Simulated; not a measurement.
# Ca6Cu2Sn7, a composed functional +U: a self-consistent calculation at fixed positions

Program: an electronic-structure code (development build), plane waves with its own PAW datasets. The cell is a slab in vacuum. It was generated, and needn't be a real material.

## Input

Lengths are in Å, energies in eV and positions fractional. Keys for the starting density, mixing and convergence are left out.

```yaml
crystal:
  lattice:
    - [7.139374, 0.0, 0.0]
    - [0.698762, 12.135337, 0.0]
    - [0.0, 0.0, 20.71553903]
  atoms:
    - { symbol: Ca, position: [0.2642, 0.986824, 0.41032] }
    - { symbol: Ca, position: [0.591535, 0.990832, 0.56835865] }
    - { symbol: Ca, position: [0.728675, 0.72506, 0.56467732] }
    - { symbol: Ca, position: [0.919609, 0.334498, 0.58968] }
    - { symbol: Ca, position: [0.229564, 0.717063, 0.52145679] }
    - { symbol: Ca, position: [0.556791, 0.283456, 0.42539686] }
    - { symbol: Cu, position: [0.660774, 0.63077, 0.43987609] }
    - { symbol: Cu, position: [0.207959, 0.409972, 0.51599101] }
    - { symbol: Sn, position: [0.619431, 0.817897, 0.43722948] }
    - { symbol: Sn, position: [0.279336, 0.200001, 0.50740688] }
    - { symbol: Sn, position: [0.952345, 0.869886, 0.47657913] }
    - { symbol: Sn, position: [0.917489, 0.127499, 0.46258863] }
    - { symbol: Sn, position: [0.315836, 0.520197, 0.41091411] }
    - { symbol: Sn, position: [0.556588, 0.490923, 0.55749641] }
    - { symbol: Sn, position: [0.923615, 0.509466, 0.47890887] }
kpoints:
  mp_grid: { grid: [3, 2, 1], shift: [0.5, 0.0, 0.0] }
magnetization:
  spin_polarized: false
scf:
  occupations: { method: gaussian, width: 0.0815 }
  lower_state_search: "off"
hamiltonian:
  pseudopotentials: { kind: paw }
  xc:
    exchange: { pbe: { weight: 1.0, kappa: 0.675, mu: 0.1162 } }
    correlation: pbe
  hubbard:
    projectors: all-electron-ortho-atomic
    sites: [{ species: Cu, l: d, u_eff: 1.37 }]
efield:
  axis: 3
  dipole_correction: true
basis:
  ecutwfc: 420
```

## Result

- Free energy: -65409.5393 eV per cell, -4360.6360 eV per atom (its zero depends on the PAW datasets)
- Energy extrapolated to zero smearing: -65409.5143 eV per cell
- Valence electrons: 196
- k-points at the start of the run: 4
- Spin: not polarised

Electrons near each atom are the smooth valence density's integral over a sphere (radii in Å: Ca 1.40, Cu 1.40, Sn 1.40). The spheres may overlap, only waves up to 11 Å⁻¹ are summed, and the values aren't ionic charges.

| Atom | Electrons |
|---|---|
| Ca 1 | 8.39 |
| Ca 2 | 8.31 |
| Ca 3 | 8.50 |
| Ca 4 | 8.39 |
| Ca 5 | 8.41 |
| Ca 6 | 8.39 |
| Cu 7 | 18.65 |
| Cu 8 | 18.60 |
| Sn 9 | 12.48 |
| Sn 10 | 12.30 |
| Sn 11 | 12.42 |
| Sn 12 | 12.20 |
| Sn 13 | 12.13 |
| Sn 14 | 12.17 |
| Sn 15 | 12.34 |

Eigenvalues of the Hubbard occupation matrices (for one spin):

- Cu 7 3d: 0.97 0.97 0.98 0.99 0.99
- Cu 8 3d: 0.96 0.97 0.98 0.99 0.99

Long-wave Fourier components of the smooth valence density, as its integral over the cell times exp(-iG·r), in electrons:

| h k l | d, Å | Re | Im |
|---|---|---|---|
| 0 0 1 | 20.715 | -182 | -14.5 |
| 0 1 0 | 12.135 | -31.8 | 7.74 |
| 0 1 1 | 10.471 | 36.8 | -8.60 |
| 0 1 -1 | 10.471 | 22.2 | -5.10 |
| 0 0 2 | 10.358 | 143 | 25.0 |
| 0 1 2 | 7.878 | -36.3 | 7.89 |
| 0 1 -2 | 7.878 | -10.7 | 0.69 |
| 1 0 0 | 7.128 | -7.80 | 5.92 |
| 0 0 3 | 6.905 | -91.9 | -29.0 |
| 1 0 1 | 6.740 | 1.92 | -0.07 |
| 1 0 -1 | 6.740 | 7.62 | -9.40 |
| 1 1 0 | 6.306 | -20.3 | -7.10 |
| 0 2 0 | 6.068 | 12.3 | 4.31 |
| 1 1 1 | 6.033 | 19.7 | 1.29 |

This state isn't known to be the ground state.
